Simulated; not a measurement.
# Ho3Ag3Ge3, a composed functional: a self-consistent calculation at fixed positions

Program: an electronic-structure code (development build), plane waves with its own PAW datasets. The cell is a slab in vacuum. It was generated, and needn't be a real material.

## Input

Lengths are in Å, energies in eV and positions fractional. Keys for the starting density, mixing and convergence are left out.

```yaml
crystal:
  lattice:
    - [8.240984, 0.0, 0.0]
    - [-3.059877, -6.388085, 0.0]
    - [0.0, 0.0, 13.049354]
  atoms:
    - { symbol: Ho, position: [0.289828, 0.722558, 0.244306] }
    - { symbol: Ho, position: [0.571909, 0.501384, 0.129493] }
    - { symbol: Ho, position: [0.683501, 0.055507, 0.082662] }
    - { symbol: Ag, position: [0.90155, 0.450132, 0.200567] }
    - { symbol: Ag, position: [0.351586, 0.673949, 0.02168] }
    - { symbol: Ag, position: [0.28728, 0.140159, 0.243333] }
    - { symbol: Ge, position: [0.134857, 0.316519, 0.108077] }
    - { symbol: Ge, position: [0.962503, 0.862883, 0.173305] }
    - { symbol: Ge, position: [0.295193, 0.027775, 0.044907] }
kpoints:
  mp_grid: { grid: [3, 3, 1], shift: [0.5, 0.0, 0.0] }
magnetization:
  spin_polarized: false
scf:
  occupations: { method: fermi_dirac }
  lower_state_search: "off"
hamiltonian:
  pseudopotentials: { kind: paw }
  xc: { exchange: { slater: 0.8, rpbe: 0.2 }, correlation: pbesol }
basis:
  ecutwfc: 420
```

## Result

- Free energy: -68266.4453 eV per cell, -7585.1606 eV per atom (its zero depends on the PAW datasets)
- Energy extrapolated to zero smearing: -68265.3262 eV per cell
- Valence electrons: 162
- k-points at the start of the run: 5
- Spin: not polarised

Electrons near each atom are the smooth valence density's integral over a sphere (radii in Å: Ho 1.40, Ag 1.40, Ge 1.40). The spheres may overlap, only waves up to 11 Å⁻¹ are summed, and the values aren't ionic charges.

| Atom | Electrons |
|---|---|
| Ho 1 | 18.91 |
| Ho 2 | 18.91 |
| Ho 3 | 18.87 |
| Ag 4 | 18.04 |
| Ag 5 | 18.08 |
| Ag 6 | 18.05 |
| Ge 7 | 12.75 |
| Ge 8 | 12.66 |
| Ge 9 | 12.66 |

Long-wave Fourier components of the smooth valence density, as its integral over the cell times exp(-iG·r), in electrons:

| h k l | d, Å | Re | Im |
|---|---|---|---|
| 0 0 1 | 13.049 | 87.4 | -108 |
| 1 0 0 | 7.432 | -12.2 | -33.0 |
| 0 0 2 | 6.525 | -18.8 | -82.3 |
| 1 0 1 | 6.458 | -34.9 | -12.5 |
| 1 0 -1 | 6.458 | 3.93 | -6.95 |
| 1 -1 0 | 6.401 | -12.3 | 0.88 |
| 0 1 0 | 6.388 | -1.97 | 4.52 |
| 1 -1 1 | 5.747 | -15.5 | 17.9 |
| 1 -1 -1 | 5.747 | 6.04 | 7.49 |
| 0 1 1 | 5.737 | 1.12 | 7.65 |
| 0 1 -1 | 5.737 | 2.14 | -4.23 |
| 1 0 2 | 4.903 | -14.5 | 8.47 |
| 1 0 -2 | 4.903 | -30.2 | 4.74 |
| 1 -1 2 | 4.569 | 1.82 | 20.2 |

This state isn't known to be the ground state.
